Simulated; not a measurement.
# Cd2Pd4O8, PBE: a self-consistent calculation at fixed positions

Program: an electronic-structure code (development build), plane waves with its own PAW datasets. The cell is a known structure type with other elements put in, then strained and with its atoms displaced. It was generated, and needn't be a real material.

## Input

Lengths are in Å, energies in eV and positions fractional. Keys for the starting density, mixing and convergence are left out.

```yaml
crystal:
  lattice:
    - [0.052068, 4.321997, 4.39995]
    - [4.418056, -0.002417, 4.454435]
    - [4.488172, 4.446597, -0.072532]
  atoms:
    - { symbol: Cd, position: [0.980943, 0.991381, 0.013166] }
    - { symbol: Cd, position: [0.232869, 0.25561, 0.248038] }
    - { symbol: Pd, position: [0.638689, 0.640848, 0.588208] }
    - { symbol: Pd, position: [0.14258, 0.653782, 0.627431] }
    - { symbol: Pd, position: [0.620894, 0.666829, 0.077851] }
    - { symbol: Pd, position: [0.611679, 0.097974, 0.670025] }
    - { symbol: O, position: [0.421856, 0.420146, 0.382381] }
    - { symbol: O, position: [0.449361, 0.874528, 0.82612] }
    - { symbol: O, position: [0.386284, 0.37104, 0.805057] }
    - { symbol: O, position: [0.836695, 0.421459, 0.888011] }
    - { symbol: O, position: [0.86375, 0.333801, 0.364604] }
    - { symbol: O, position: [0.834213, 0.898712, 0.8347] }
    - { symbol: O, position: [0.341479, 0.843813, 0.452741] }
    - { symbol: O, position: [0.845422, 0.894376, 0.385375] }
kpoints:
  mp_grid: { grid: [4, 4, 4], shift: [0.5, 0.0, 0.5] }
magnetization:
  spin_polarized: false
scf:
  occupations: { method: fermi_dirac }
  lower_state_search: "off"
hamiltonian:
  pseudopotentials: { kind: paw }
  xc: pbe
basis:
  ecutwfc: 420
```

## Result

- Free energy: -48918.7740 eV per cell, -3494.1981 eV per atom (its zero depends on the PAW datasets)
- Energy extrapolated to zero smearing: -48918.6380 eV per cell
- Valence electrons: 160
- k-points at the start of the run: 32
- Spin: not polarised

Electrons near each atom are the smooth valence density's integral over a sphere (radii in Å: Cd 1.40, Pd 1.40, O 0.95). The spheres may overlap, only waves up to 11 Å⁻¹ are summed, and the values aren't ionic charges.

| Atom | Electrons |
|---|---|
| Cd 1 | 18.96 |
| Cd 2 | 19.02 |
| Pd 3 | 17.45 |
| Pd 4 | 18.09 |
| Pd 5 | 17.84 |
| Pd 6 | 18.90 |
| O 7 | 5.55 |
| O 8 | 5.85 |
| O 9 | 5.73 |
| O 10 | 5.60 |
| O 11 | 5.62 |
| O 12 | 5.93 |
| O 13 | 5.82 |
| O 14 | 5.65 |

Long-wave Fourier components of the smooth valence density, as its integral over the cell times exp(-iG·r), in electrons:

| h k l | d, Å | Re | Im |
|---|---|---|---|
| 0 0 1 | 5.213 | -5.90 | 11.6 |
| 0 1 0 | 5.103 | 2.32 | 13.5 |
| 1 1 1 | 5.100 | -16.0 | -6.35 |
| 1 0 0 | 5.019 | -8.74 | 10.6 |
| 1 1 0 | 4.462 | -2.30 | 1.49 |
| 0 1 1 | 4.426 | -3.97 | 0.48 |
| 1 0 1 | 4.383 | -1.16 | -2.52 |
| 0 1 -1 | 3.172 | 30.7 | -6.74 |
| 1 1 2 | 3.158 | 29.4 | -17.0 |
| 1 0 -1 | 3.148 | 26.9 | 16.5 |
| 1 2 1 | 3.137 | 26.9 | 1.05 |
| 2 1 1 | 3.083 | 31.2 | 17.2 |
| 1 -1 0 | 3.072 | 27.4 | 9.70 |
| 1 1 -1 | 2.716 | 22.5 | -17.6 |

This state isn't known to be the ground state.
